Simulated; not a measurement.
# S4Au6Cs2, PBE: a self-consistent calculation at fixed positions

Program: an electronic-structure code (development build), plane waves with its own PAW datasets. The cell is a slab in vacuum. It was generated, and needn't be a real material.

## Input

Lengths are in Å, energies in eV and positions fractional. Keys for the starting density, mixing and convergence are left out.

```yaml
crystal:
  lattice:
    - [7.836728, 0.0, 0.0]
    - [-0.902992, 8.270985, 0.0]
    - [0.0, 0.0, 21.86033598]
  atoms:
    - { symbol: S, position: [0.287334, 0.402375, 0.38883208] }
    - { symbol: S, position: [0.920877, 0.743222, 0.52610183] }
    - { symbol: S, position: [0.451228, 0.880761, 0.45026295] }
    - { symbol: S, position: [0.097785, 0.191602, 0.56423125] }
    - { symbol: Au, position: [0.869175, 0.621059, 0.42568251] }
    - { symbol: Au, position: [0.505844, 0.019048, 0.55654046] }
    - { symbol: Au, position: [0.362279, 0.127992, 0.41858349] }
    - { symbol: Au, position: [0.019332, 0.485134, 0.54142845] }
    - { symbol: Au, position: [0.197387, 0.798729, 0.48576785] }
    - { symbol: Au, position: [0.843136, 0.184851, 0.61116792] }
    - { symbol: Cs, position: [0.868061, 0.095236, 0.42554483] }
    - { symbol: Cs, position: [0.485343, 0.517203, 0.55674987] }
kpoints:
  mp_grid: { grid: [3, 2, 1], shift: [0.5, 0.0, 0.0] }
magnetization:
  spin_polarized: false
scf:
  occupations: { method: methfessel_paxton, width: 0.07 }
  lower_state_search: "off"
hamiltonian:
  pseudopotentials: { kind: paw }
  xc: pbe
efield:
  axis: 3
  dipole_correction: true
basis:
  ecutwfc: 420
```

## Result

- Free energy: -93844.3626 eV per cell, -7820.3635 eV per atom (its zero depends on the PAW datasets)
- Energy extrapolated to zero smearing: -93844.3640 eV per cell
- Valence electrons: 156
- k-points at the start of the run: 4
- Spin: not polarised

Electrons near each atom are the smooth valence density's integral over a sphere (radii in Å: S 1.32, Au 1.40, Cs 1.40). The spheres may overlap, only waves up to 11 Å⁻¹ are summed, and the values aren't ionic charges.

| Atom | Electrons |
|---|---|
| S 1 | 5.01 |
| S 2 | 5.36 |
| S 3 | 5.48 |
| S 4 | 5.24 |
| Au 5 | 17.66 |
| Au 6 | 17.63 |
| Au 7 | 17.77 |
| Au 8 | 17.75 |
| Au 9 | 18.02 |
| Au 10 | 17.77 |
| Cs 11 | 6.68 |
| Cs 12 | 6.67 |

Long-wave Fourier components of the smooth valence density, as the integral over the cell of the density times exp(-iG·r), in electrons:

| h k l | d, Å | Re | Im |
|---|---|---|---|
| 0 0 1 | 21.860 | -140 | 0.87 |
| 0 0 2 | 10.930 | 96.9 | -1.24 |
| 0 1 0 | 8.271 | 11.8 | -6.40 |
| 1 0 0 | 7.790 | 16.2 | -6.90 |
| 0 1 1 | 7.736 | 0.49 | 3.39 |
| 0 1 -1 | 7.736 | -20.1 | -1.84 |
| 1 0 1 | 7.338 | -26.3 | 13.3 |
| 1 0 -1 | 7.338 | -2.75 | 4.13 |
| 0 0 3 | 7.287 | -44.0 | 1.24 |
| 0 1 2 | 6.596 | -11.9 | 10.4 |
| 0 1 -2 | 6.596 | 21.4 | 15.6 |
| 1 0 2 | 6.344 | 27.8 | -19.3 |
| 1 0 -2 | 6.344 | -6.86 | -6.96 |
| 1 -1 0 | 6.006 | -40.6 | -15.3 |

This state isn't known to be the ground state.
